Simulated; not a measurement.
# Hf2Cl7Br, RPBE: a self-consistent calculation at fixed positions

Program: an electronic-structure code (development build), plane waves with its own PAW datasets. The cell is a crystal's, with a point defect. It was generated, and needn't be a real material.

## Input

Lengths are in Å, energies in eV and positions fractional. Keys for the starting density, mixing and convergence are left out.

```yaml
crystal:
  lattice:
    - [6.499111, 0.031289, 0.092552]
    - [0.036481, 7.467835, -0.131588]
    - [-1.992961, -0.114544, 5.837845]
  atoms:
    - { symbol: Hf, position: [0.528004, 0.341742, 0.27774] }
    - { symbol: Hf, position: [0.530513, 0.653009, 0.751557] }
    - { symbol: Cl, position: [0.288389, 0.596574, 0.997237] }
    - { symbol: Cl, position: [0.719247, 0.607944, 0.496613] }
    - { symbol: Cl, position: [0.751922, 0.385751, 0.021357] }
    - { symbol: Br, position: [0.294578, 0.402674, 0.494249] }
    - { symbol: Cl, position: [0.244175, 0.140381, 0.057298] }
    - { symbol: Cl, position: [0.764903, 0.151255, 0.478598] }
    - { symbol: Cl, position: [0.74815, 0.871188, 0.964868] }
    - { symbol: Cl, position: [0.266441, 0.847334, 0.528006] }
kpoints:
  mp_grid: { grid: [3, 3, 3], shift: [0.5, 0.0, 0.5] }
magnetization:
  spin_polarized: false
scf:
  occupations: { method: fermi_dirac }
  lower_state_search: "off"
hamiltonian:
  pseudopotentials: { kind: paw }
  xc: rpbe
basis:
  ecutwfc: 420
```

## Result

- Free energy: -41855.9573 eV per cell, -4185.5957 eV per atom (its zero depends on the PAW datasets)
- Energy extrapolated to zero smearing: -41855.9573 eV per cell
- Valence electrons: 108
- k-points at the start of the run: 14
- Spin: not polarised

Electrons near each atom are the smooth valence density's integral over a sphere (radii in Å: Hf 1.40, Cl 1.28, Br 1.40). The spheres may overlap, only waves up to 11 Å⁻¹ are summed, and the values aren't ionic charges.

| Atom | Electrons |
|---|---|
| Hf 1 | 24.26 |
| Hf 2 | 24.15 |
| Cl 3 | 6.26 |
| Cl 4 | 6.41 |
| Cl 5 | 6.27 |
| Br 6 | 6.36 |
| Cl 7 | 6.24 |
| Cl 8 | 6.35 |
| Cl 9 | 6.30 |
| Cl 10 | 6.26 |

Long-wave Fourier components of the smooth valence density, as its integral over the cell times exp(-iG·r), in electrons:

| h k l | d, Å | Re | Im |
|---|---|---|---|
| 0 1 0 | 7.464 | -30.6 | -0.80 |
| 1 0 0 | 6.181 | -49.3 | 8.78 |
| 0 0 1 | 5.863 | -3.69 | -1.22 |
| 1 0 -1 | 5.117 | 6.10 | -0.35 |
| 1 -1 0 | 4.765 | 25.5 | -2.81 |
| 1 1 0 | 4.756 | 27.5 | -5.27 |
| 0 1 -1 | 4.692 | 41.7 | 2.53 |
| 0 1 1 | 4.533 | -36.5 | 1.87 |
| 1 1 -1 | 4.280 | -39.1 | 3.01 |
| 1 -1 -1 | 4.164 | 36.0 | -1.67 |
| 0 2 0 | 3.732 | -14.4 | -0.81 |
| 1 0 1 | 3.718 | 3.40 | -1.34 |
| 1 -1 1 | 3.360 | -29.5 | 9.74 |
| 1 1 1 | 3.296 | 22.9 | -6.47 |

This state isn't known to be the ground state.
